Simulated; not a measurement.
# Bi2Pd2, PBE: a self-consistent calculation at fixed positions

Program: an electronic-structure code (development build), plane waves with its own PAW datasets. The cell is a known structure type with other elements put in, at an estimated volume. It was generated, and needn't be a real material.

## Input

Lengths are in Å, energies in eV and positions fractional. Keys for the starting density, mixing and convergence are left out.

```yaml
crystal:
  lattice:
    - [4.512304, 0.0, 0.0]
    - [0.0, 4.512304, 0.0]
    - [0.0, 0.0, 3.915572]
  atoms:
    - { symbol: Bi, position: [0.0, 0.0, 0.0] }
    - { symbol: Pd, position: [0.0, 0.5, 0.5] }
    - { symbol: Pd, position: [0.5, 0.0, 0.5] }
    - { symbol: Bi, position: [0.5, 0.5, 0.0] }
kpoints:
  mp_grid: { grid: [4, 4, 5], shift: [0.5, 0.5, 0.0] }
magnetization:
  spin_polarized: false
scf:
  occupations: { method: fermi_dirac }
  lower_state_search: "off"
hamiltonian:
  pseudopotentials: { kind: paw }
  xc: pbe
basis:
  ecutwfc: 420
```

## Result

- Free energy: -38739.2772 eV per cell, -9684.8193 eV per atom (its zero depends on the PAW datasets)
- Energy extrapolated to zero smearing: -38739.2365 eV per cell
- Valence electrons: 66
- k-points at the start of the run: 9
- Spin: not polarised

Electrons near each atom are the smooth valence density's integral over a sphere (radii in Å: Bi 1.40, Pd 1.40). The spheres may overlap, only waves up to 11 Å⁻¹ are summed, and the values aren't ionic charges.

| Atom | Electrons |
|---|---|
| Bi 1 | 12.88 |
| Pd 2 | 17.28 |
| Pd 3 | 17.28 |
| Bi 4 | 12.88 |

Long-wave Fourier components of the smooth valence density, as its integral over the cell times exp(-iG·r), in electrons:

| h k l | d, Å | Re | Im |
|---|---|---|---|
| 0 0 1 | 3.916 | -7.74 | 0.00 |
| 1 1 0 | 3.191 | -7.69 | 0.00 |
| 1 -1 0 | 3.191 | -7.69 | 0.00 |
| 1 1 1 | 2.474 | 31.9 | 0.00 |
| 1 1 -1 | 2.474 | 31.9 | 0.00 |
| 1 -1 1 | 2.474 | 31.9 | 0.00 |
| 1 -1 -1 | 2.474 | 31.9 | 0.00 |
| 0 2 0 | 2.256 | 28.3 | 0.00 |
| 2 0 0 | 2.256 | 28.3 | 0.00 |
| 0 0 2 | 1.958 | 22.7 | 0.00 |
| 0 2 1 | 1.955 | -5.91 | 0.00 |
| 0 2 -1 | 1.955 | -5.91 | 0.00 |
| 2 0 1 | 1.955 | -5.91 | 0.00 |
| 2 0 -1 | 1.955 | -5.91 | 0.00 |

This state isn't known to be the ground state.
